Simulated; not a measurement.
# CrF6Mg, PBE with spin-orbit coupling: a self-consistent calculation at fixed positions

Program: an electronic-structure code (development build), plane waves with its own PAW datasets. The cell is strained, with displaced atoms. It was generated, and needn't be a real material.

## Input

Lengths are in Å, energies in eV and positions fractional. Keys for the starting density, mixing and convergence are left out.

```yaml
crystal:
  lattice:
    - [5.133222, -0.023707, 0.018238]
    - [-2.587142, 4.333635, 0.038293]
    - [0.029382, -2.834073, 4.412829]
  atoms:
    - { symbol: Cr, position: [0.03585, 0.069926, 0.034941], spin: 3, spin_axis: [0.0056, -0.54038, 0.8414] }
    - { symbol: F, position: [0.249798, 0.91026, 0.781157] }
    - { symbol: F, position: [0.842182, 0.103233, 0.774747] }
    - { symbol: F, position: [0.685605, 0.478869, 0.788561] }
    - { symbol: F, position: [0.75933, 0.121597, 0.203581] }
    - { symbol: F, position: [0.097161, 0.833819, 0.198337] }
    - { symbol: F, position: [0.333583, 0.489858, 0.273706] }
    - { symbol: Mg, position: [0.478244, 0.991105, 0.465599] }
kpoints:
  mp_grid: { grid: [4, 5, 4], shift: [0.5, 0.5, 0.5] }
magnetization:
  noncollinear: true
  spin_orbit: true
scf:
  occupations: { method: methfessel_paxton, width: 0.2624 }
hamiltonian:
  pseudopotentials: { kind: paw_fr }
  xc: pbe
basis:
  ecutwfc: 420
```

## Result

- Free energy: -10156.1372 eV per cell, -1269.5172 eV per atom (its zero depends on the PAW datasets)
- Energy extrapolated to zero smearing: -10156.1255 eV per cell
- Valence electrons: 66
- k-points at the start of the run: 80
- Spin: spinor wavefunctions
- Total spin moment of the cell: about (-0.6, -1.8, -0.7) μB

Electrons near each atom are the smooth valence density's integral over a sphere (radii in Å: Cr 1.40, F 0.96, Mg 1.40). The spheres may overlap, only waves up to 11 Å⁻¹ are summed, and the values aren't ionic charges. The spin moments are the program's own, under a smooth weight round each atom that overlaps its neighbours', so an atom can show some of a neighbour's spin and they needn't add up to the total.

| Atom | Electrons | Spin moment (x, y, z), μB |
|---|---|---|
| Cr 1 | 15.59 | -0.56, -1.56, -0.60 |
| F 2 | 6.71 | -0.04, -0.12, -0.04 |
| F 3 | 6.72 | -0.05, -0.13, -0.05 |
| F 4 | 6.72 | 0.00, -0.01, 0.00 |
| F 5 | 6.78 | -0.07, -0.20, -0.08 |
| F 6 | 6.73 | -0.04, -0.11, -0.04 |
| F 7 | 6.85 | -0.09, -0.24, -0.10 |
| Mg 8 | 9.81 | 0.00, 0.00, 0.00 |

Long-wave Fourier components of the smooth valence density, as its integral over the cell times exp(-iG·r), in electrons:

| h k l | d, Å | Re | Im |
|---|---|---|---|
| 0 0 1 | 4.444 | 9.51 | -3.62 |
| 1 -1 0 | 4.212 | -0.57 | 0.09 |
| 1 0 0 | 4.195 | 5.97 | -1.44 |
| 0 1 -1 | 4.085 | 4.25 | -3.45 |
| 1 -1 1 | 3.682 | 23.6 | -1.63 |
| 0 1 0 | 3.662 | 22.0 | -4.46 |
| 1 0 -1 | 3.640 | 26.6 | 2.80 |
| 1 0 1 | 2.678 | 9.61 | -0.35 |
| 1 -1 -1 | 2.670 | 5.41 | 1.22 |
| 0 1 -2 | 2.612 | 9.89 | 2.73 |
| 2 -1 0 | 2.567 | 5.04 | -1.69 |
| 1 -2 1 | 2.522 | -1.89 | 10.1 |
| 1 1 -1 | 2.502 | 1.82 | -4.01 |
| 0 1 1 | 2.291 | 3.88 | -3.96 |

This state isn't known to be the ground state.
